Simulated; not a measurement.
# C4Mo4Rh4, PBEsol: a self-consistent calculation at fixed positions

Program: an electronic-structure code (development build), plane waves with its own PAW datasets. The cell is a known structure type with other elements put in, at an estimated volume. It was generated, and needn't be a real material.

## Input

Lengths are in Å, energies in eV and positions fractional. Keys for the starting density, mixing and convergence are left out.

```yaml
crystal:
  lattice:
    - [5.571899, 0.0, 0.0]
    - [0.0, 3.557421, 0.0]
    - [0.0, 0.0, 6.410699]
  atoms:
    - { symbol: C, position: [0.7567, 0.25, 0.3823] }
    - { symbol: C, position: [0.7433, 0.75, 0.8823] }
    - { symbol: C, position: [0.2567, 0.25, 0.1177] }
    - { symbol: C, position: [0.2433, 0.75, 0.6177] }
    - { symbol: Mo, position: [0.0262, 0.25, 0.8295] }
    - { symbol: Mo, position: [0.4738, 0.75, 0.3295] }
    - { symbol: Mo, position: [0.5262, 0.25, 0.6705] }
    - { symbol: Mo, position: [0.9738, 0.75, 0.1705] }
    - { symbol: Rh, position: [0.1418, 0.25, 0.4325] }
    - { symbol: Rh, position: [0.3582, 0.75, 0.9325] }
    - { symbol: Rh, position: [0.6418, 0.25, 0.0675] }
    - { symbol: Rh, position: [0.8582, 0.75, 0.5675] }
kpoints:
  mp_grid: { grid: [3, 5, 3], shift: [0.5, 0.0, 0.5] }
magnetization:
  spin_polarized: false
scf:
  occupations: { method: gaussian, width: 0.1597 }
  lower_state_search: "off"
hamiltonian:
  pseudopotentials: { kind: paw }
  xc: pbesol
basis:
  ecutwfc: 420
```

## Result

- Free energy: -45927.3861 eV per cell, -3827.2822 eV per atom (its zero depends on the PAW datasets)
- Energy extrapolated to zero smearing: -45927.3273 eV per cell
- Valence electrons: 140
- k-points at the start of the run: 12
- Spin: not polarised

Electrons near each atom are the smooth valence density's integral over a sphere (radii in Å: C 1.06, Mo 1.40, Rh 1.40). The spheres may overlap, only waves up to 11 Å⁻¹ are summed, and the values aren't ionic charges.

| Atom | Electrons |
|---|---|
| C 1 | 3.85 |
| C 2 | 3.85 |
| C 3 | 3.85 |
| C 4 | 3.85 |
| Mo 5 | 13.06 |
| Mo 6 | 13.06 |
| Mo 7 | 13.06 |
| Mo 8 | 13.06 |
| Rh 9 | 17.16 |
| Rh 10 | 17.16 |
| Rh 11 | 17.16 |
| Rh 12 | 17.16 |

Long-wave Fourier components of the smooth valence density, as its integral over the cell times exp(-iG·r), in electrons:

| h k l | d, Å | Re | Im |
|---|---|---|---|
| 1 0 1 | 4.205 | -11.5 | 0.00 |
| 1 0 -1 | 4.205 | -11.5 | 0.00 |
| 0 0 2 | 3.205 | 12.9 | 0.00 |
| 0 1 1 | 3.111 | 3.57 | 0.00 |
| 0 1 -1 | 3.111 | -3.57 | 0.00 |
| 2 0 0 | 2.786 | 10.2 | 0.00 |
| 1 0 2 | 2.778 | 19.0 | 0.00 |
| 1 0 -2 | 2.778 | -19.0 | 0.00 |
| 1 1 1 | 2.716 | 19.5 | 0.00 |
| 1 1 -1 | 2.716 | 19.5 | 0.00 |
| 1 -1 1 | 2.716 | -19.5 | 0.00 |
| 1 -1 -1 | 2.716 | -19.5 | 0.00 |
| 2 0 1 | 2.555 | -7.19 | 0.00 |
| 2 0 -1 | 2.555 | 7.19 | 0.00 |

This state isn't known to be the ground state.
